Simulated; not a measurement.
# Pb2Au2, PBE: a self-consistent calculation at fixed positions

Program: an electronic-structure code (development build), plane waves with its own PAW datasets. The cell is a known structure type with other elements put in, at an estimated volume. It was generated, and needn't be a real material.

## Input

Lengths are in Å, energies in eV and positions fractional. Keys for the starting density, mixing and convergence are left out.

```yaml
crystal:
  lattice:
    - [4.387485, 0.0, 0.0]
    - [0.0, 4.387485, 0.0]
    - [0.0, 0.0, 5.557035]
  atoms:
    - { symbol: Pb, position: [0.0, 0.5, 0.2336] }
    - { symbol: Pb, position: [0.5, 0.0, 0.7664] }
    - { symbol: Au, position: [0.0, 0.0, 0.0] }
    - { symbol: Au, position: [0.5, 0.5, 0.0] }
kpoints:
  mp_grid: { grid: [4, 4, 3], shift: [0.0, 0.0, 0.0] }
magnetization:
  spin_polarized: false
scf:
  occupations: { method: tetrahedron }
  lower_state_search: "off"
hamiltonian:
  pseudopotentials: { kind: paw }
  xc: pbe
basis:
  ecutwfc: 420
```

## Result

- Free energy: -50108.1374 eV per cell, -12527.0344 eV per atom (its zero depends on the PAW datasets)
- Valence electrons: 66
- k-points at the start of the run: 12
- Spin: not polarised

Electrons near each atom are the smooth valence density's integral over a sphere (radii in Å: Pb 1.40, Au 1.40). The spheres may overlap, only waves up to 11 Å⁻¹ are summed, and the values aren't ionic charges.

| Atom | Electrons |
|---|---|
| Pb 1 | 12.40 |
| Pb 2 | 12.40 |
| Au 3 | 18.23 |
| Au 4 | 18.23 |

Long-wave Fourier components of the smooth valence density, as its integral over the cell times exp(-iG·r), in electrons:

| h k l | d, Å | Re | Im |
|---|---|---|---|
| 0 0 1 | 5.557 | 34.9 | 0.00 |
| 0 1 1 | 3.444 | 0.00 | 16.9 |
| 0 1 -1 | 3.444 | 0.00 | -16.9 |
| 1 0 1 | 3.444 | 0.00 | -16.9 |
| 1 0 -1 | 3.444 | 0.00 | 16.9 |
| 1 1 0 | 3.102 | 8.62 | 0.00 |
| 1 -1 0 | 3.102 | 8.62 | 0.00 |
| 0 0 2 | 2.779 | 8.24 | 0.00 |
| 1 1 1 | 2.709 | 19.9 | 0.00 |
| 1 1 -1 | 2.709 | 19.9 | 0.00 |
| 1 -1 1 | 2.709 | 19.9 | 0.00 |
| 1 -1 -1 | 2.709 | 19.9 | 0.00 |
| 0 1 2 | 2.347 | 0.00 | 2.22 |
| 0 1 -2 | 2.347 | 0.00 | -2.22 |

This state isn't known to be the ground state.
